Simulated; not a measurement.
# S4Nb2Na2, PBE: a self-consistent calculation at fixed positions

Program: an electronic-structure code (development build), plane waves with its own PAW datasets. The cell is a known structure type with other elements put in, then strained and with its atoms displaced. It was generated, and needn't be a real material.

## Input

Lengths are in Å, energies in eV and positions fractional. Keys for the starting density, mixing and convergence are left out.

```yaml
crystal:
  lattice:
    - [1.657586, 2.89107, -0.007342]
    - [-1.677763, 2.902719, 0.01345]
    - [-0.091913, 0.01559, 14.908422]
  atoms:
    - { symbol: S, position: [0.335885, 0.337983, 0.141757] }
    - { symbol: S, position: [0.663384, 0.666424, 0.640421] }
    - { symbol: S, position: [0.333663, 0.323888, 0.357527] }
    - { symbol: S, position: [0.670525, 0.670158, 0.858297] }
    - { symbol: Nb, position: [0.024638, 0.979359, 0.252158] }
    - { symbol: Nb, position: [0.989665, 0.011603, 0.746614] }
    - { symbol: Na, position: [0.006177, 0.989001, 0.001802] }
    - { symbol: Na, position: [0.985648, 0.005444, 0.496819] }
kpoints:
  mp_grid: { grid: [6, 6, 2], shift: [0.5, 0.5, 0.5] }
magnetization:
  spin_polarized: false
scf:
  occupations: { method: fermi_dirac }
  lower_state_search: "off"
hamiltonian:
  pseudopotentials: { kind: paw }
  xc: pbe
basis:
  ecutwfc: 420
```

## Result

- Free energy: -15695.3331 eV per cell, -1961.9166 eV per atom (its zero depends on the PAW datasets)
- Energy extrapolated to zero smearing: -15695.3307 eV per cell
- Valence electrons: 68
- k-points at the start of the run: 36
- Spin: not polarised

Electrons near each atom are the smooth valence density's integral over a sphere (radii in Å: S 1.32, Nb 1.40, Na 1.40). The spheres may overlap, only waves up to 11 Å⁻¹ are summed, and the values aren't ionic charges.

| Atom | Electrons |
|---|---|
| S 1 | 5.48 |
| S 2 | 5.52 |
| S 3 | 5.54 |
| S 4 | 5.46 |
| Nb 5 | 11.44 |
| Nb 6 | 11.41 |
| Na 7 | 8.32 |
| Na 8 | 8.33 |

Long-wave Fourier components of the smooth valence density, as the integral over the cell of the density times exp(-iG·r), in electrons:

| h k l | d, Å | Re | Im |
|---|---|---|---|
| 0 0 1 | 14.908 | -0.45 | -0.32 |
| 0 0 2 | 7.454 | -10.7 | -0.06 |
| 0 0 3 | 4.969 | 1.01 | -0.55 |
| 0 0 4 | 3.727 | 17.7 | 0.34 |
| 0 0 5 | 2.982 | -1.12 | -1.01 |
| 0 1 0 | 2.899 | 21.2 | 0.58 |
| 1 1 0 | 2.897 | 21.1 | 0.38 |
| 1 0 0 | 2.882 | 20.9 | -0.22 |
| 0 1 1 | 2.852 | -5.53 | 0.56 |
| 1 1 1 | 2.845 | 6.11 | -0.23 |
| 1 1 -1 | 2.843 | -6.43 | 0.20 |
| 0 1 -1 | 2.840 | 4.83 | 0.91 |
| 1 0 -1 | 2.834 | 7.58 | -0.71 |
| 1 0 1 | 2.824 | -7.82 | -0.92 |

This state isn't known to be the ground state.
